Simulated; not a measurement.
# MgEr2, r2SCAN: a self-consistent calculation at fixed positions

Program: an electronic-structure code (development build), plane waves with its own PAW datasets. The system is an isolated atom, molecule or cluster in a periodic box.

## Input

Lengths are in Å, energies in eV and positions fractional. Keys for the starting density, mixing and convergence are left out.

```yaml
crystal:
  lattice:
    - [14.986188, 0.0, 0.0]
    - [0.0, 14.986188, 0.0]
    - [0.0, 0.0, 14.986188]
  atoms:
    - { symbol: Mg, position: [0.5, 0.5, 0.5] }
    - { symbol: Er, position: [0.621473743, 0.621473743, 0.621473743], spin: 3 }
    - { symbol: Er, position: [0.378526257, 0.621473743, 0.621473743], spin: 3 }
kpoints:
  mp_grid: { grid: [1, 1, 1], shift: [0.0, 0.0, 0.0] }
magnetization:
  spin_polarized: true
scf:
  occupations: { method: gaussian, width: 0.0336 }
hamiltonian:
  pseudopotentials: { kind: paw }
  xc: r2scan
basis:
  ecutwfc: 500
```

## Result

- Free energy: -26118.8773 eV per cell, -8706.2924 eV per atom (its zero depends on the PAW datasets)
- Energy extrapolated to zero smearing: -26118.8681 eV per cell
- Valence electrons: 54
- k-points at the start of the run: 1
- Spin: collinear
- Total spin moment of the cell: about 6.0 μB

Electrons near each atom are the smooth valence density's integral over a sphere (radii in Å: Mg 1.40, Er 1.40). The spheres may overlap, only waves up to 11 Å⁻¹ are summed, and the values aren't ionic charges. The spin moments are the program's own, from other spheres that don't overlap.

| Atom | Electrons | Spin moment, μB |
|---|---|---|
| Mg 1 | 8.78 | 0.06 |
| Er 2 | 19.72 | 2.64 |
| Er 3 | 19.72 | 2.64 |

Long-wave Fourier components of the smooth valence density, as its integral over the cell times exp(-iG·r), in electrons:

| h k l | d, Å | Re | Im |
|---|---|---|---|
| 0 0 1 | 14.986 | -40.8 | 29.6 |
| 0 1 0 | 14.986 | -40.8 | 29.6 |
| 1 0 0 | 14.986 | -40.9 | 0.00 |
| 0 1 1 | 10.597 | 11.6 | -41.8 |
| 0 1 -1 | 10.597 | 51.5 | 0.00 |
| 1 0 1 | 10.597 | 31.6 | -21.0 |
| 1 0 -1 | 10.597 | 31.6 | 21.0 |
| 1 1 0 | 10.597 | 31.6 | -21.0 |
| 1 -1 0 | 10.597 | 31.6 | 21.0 |
| 1 1 1 | 8.652 | -10.8 | 29.7 |
| 1 1 -1 | 8.652 | -39.1 | 0.00 |
| 1 -1 1 | 8.652 | -39.1 | 0.00 |
| 1 -1 -1 | 8.652 | -10.8 | -29.7 |
| 0 0 2 | 7.493 | 11.1 | -40.1 |

This state isn't known to be the ground state.
